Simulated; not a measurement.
# BaGe2Li2B2, PBEsol: a self-consistent calculation at fixed positions

Program: an electronic-structure code (development build), plane waves with its own PAW datasets. The cell is a known structure type with other elements put in, then strained and with its atoms displaced. It was generated, and needn't be a real material.

## Input

Lengths are in Å, energies in eV and positions fractional. Keys for the starting density, mixing and convergence are left out.

```yaml
crystal:
  lattice:
    - [4.33418, 0.08011, -0.016927]
    - [-2.097713, 3.70982, -0.123211]
    - [-0.078265, -2.787479, 8.296034]
  atoms:
    - { symbol: Ba, position: [0.930549, 0.92931, 0.009599] }
    - { symbol: Ge, position: [0.879834, 0.677245, 0.580893] }
    - { symbol: Ge, position: [0.077866, 0.252584, 0.389676] }
    - { symbol: Li, position: [0.570387, 0.957228, 0.292543] }
    - { symbol: Li, position: [0.437712, 0.118476, 0.697359] }
    - { symbol: B, position: [0.764146, 0.505069, 0.252069] }
    - { symbol: B, position: [0.276014, 0.526616, 0.724422] }
kpoints:
  mp_grid: { grid: [5, 5, 3], shift: [0.5, 0.0, 0.0] }
magnetization:
  spin_polarized: false
scf:
  occupations: { method: fermi_dirac }
  lower_state_search: "off"
hamiltonian:
  pseudopotentials: { kind: paw }
  xc: pbesol
basis:
  ecutwfc: 420
```

## Result

- Free energy: -15076.1328 eV per cell, -2153.7333 eV per atom (its zero depends on the PAW datasets)
- Energy extrapolated to zero smearing: -15076.0881 eV per cell
- Valence electrons: 50
- k-points at the start of the run: 38
- Spin: not polarised

Electrons near each atom are the smooth valence density's integral over a sphere (radii in Å: Ba 1.40, Ge 1.40, Li 1.40, B 1.15). The spheres may overlap, only waves up to 11 Å⁻¹ are summed, and the values aren't ionic charges.

| Atom | Electrons |
|---|---|
| Ba 1 | 7.41 |
| Ge 2 | 12.81 |
| Ge 3 | 12.90 |
| Li 4 | 3.43 |
| Li 5 | 3.11 |
| B 6 | 2.27 |
| B 7 | 2.26 |

Long-wave Fourier components of the smooth valence density, as its integral over the cell times exp(-iG·r), in electrons:

| h k l | d, Å | Re | Im |
|---|---|---|---|
| 0 0 1 | 8.193 | -15.3 | -2.61 |
| 0 0 2 | 4.096 | 5.57 | -0.01 |
| 1 0 0 | 3.742 | 17.8 | 4.47 |
| 0 1 -1 | 3.737 | 17.8 | 5.06 |
| 1 0 -1 | 3.682 | -7.20 | 2.68 |
| 1 -1 0 | 3.634 | 10.2 | -1.26 |
| 1 -1 1 | 3.564 | 9.35 | 0.51 |
| 0 1 0 | 3.511 | -0.61 | 0.26 |
| 0 1 -2 | 3.300 | -15.5 | 1.26 |
| 1 0 1 | 3.180 | -10.3 | -3.22 |
| 1 -1 -1 | 3.124 | -11.9 | 2.41 |
| 1 0 -2 | 3.072 | 2.33 | 1.69 |
| 1 -1 2 | 2.994 | -10.1 | -1.71 |
| 0 1 1 | 2.882 | -2.88 | -1.01 |

This state isn't known to be the ground state.
